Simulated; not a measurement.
# BiK2Ag2, a composed functional: a self-consistent calculation at fixed positions

Program: an electronic-structure code (development build), plane waves with its own PAW datasets. The cell is a crystal's, with a point defect. It was generated, and needn't be a real material.

## Input

Lengths are in Å, energies in eV and positions fractional. Keys for the starting density, mixing and convergence are left out.

```yaml
crystal:
  lattice:
    - [2.572901, 4.358243, -0.089271]
    - [-2.479064, 4.304065, -0.172768]
    - [0.154182, -0.279362, 9.21616]
  atoms:
    - { symbol: Bi, position: [0.307543, 0.370475, 0.754402] }
    - { symbol: K, position: [0.340625, 0.310572, 0.244812] }
    - { symbol: K, position: [0.670141, 0.680523, 0.76039] }
    - { symbol: Ag, position: [0.994679, 0.015214, 0.009392] }
    - { symbol: Ag, position: [0.998808, 0.993329, 0.497837] }
kpoints:
  mp_grid: { grid: [4, 4, 2], shift: [0.0, 0.0, 0.0] }
magnetization:
  spin_polarized: false
scf:
  occupations: { method: fermi_dirac }
  lower_state_search: "off"
hamiltonian:
  pseudopotentials: { kind: paw }
  xc:
    exchange: { pbe: { weight: 1.0, kappa: 1.239, mu: 0.1052 } }
    correlation: pbesol
basis:
  ecutwfc: 420
```

## Result

- Free energy: -30247.5186 eV per cell, -6049.5037 eV per atom (its zero depends on the PAW datasets)
- Energy extrapolated to zero smearing: -30247.4260 eV per cell
- Valence electrons: 71
- k-points at the start of the run: 20
- Spin: not polarised

Electrons near each atom are the smooth valence density's integral over a sphere (radii in Å: Bi 1.40, K 1.40, Ag 1.40). The spheres may overlap, only waves up to 11 Å⁻¹ are summed, and the values aren't ionic charges.

| Atom | Electrons |
|---|---|
| Bi 1 | 12.84 |
| K 2 | 7.80 |
| K 3 | 8.00 |
| Ag 4 | 17.85 |
| Ag 5 | 17.83 |

Long-wave Fourier components of the smooth valence density, as its integral over the cell times exp(-iG·r), in electrons:

| h k l | d, Å | Re | Im |
|---|---|---|---|
| 0 0 1 | 9.200 | 1.16 | 12.7 |
| 0 0 2 | 4.600 | 7.08 | -0.38 |
| 1 0 0 | 4.405 | 20.7 | -9.31 |
| 1 1 0 | 4.324 | 18.6 | 9.52 |
| 0 1 0 | 4.317 | 18.3 | -8.78 |
| 1 1 -1 | 4.009 | -1.34 | 4.06 |
| 0 1 -1 | 4.001 | 3.52 | 6.34 |
| 1 0 -1 | 3.975 | 0.66 | 4.65 |
| 1 0 1 | 3.971 | -1.52 | -4.04 |
| 1 1 1 | 3.825 | 0.37 | -6.99 |
| 0 1 1 | 3.821 | -4.48 | -10.2 |
| 1 1 -2 | 3.251 | 36.2 | -6.25 |
| 0 1 -2 | 3.246 | 37.3 | 7.32 |
| 1 0 -2 | 3.183 | 34.9 | 9.68 |

This state isn't known to be the ground state.
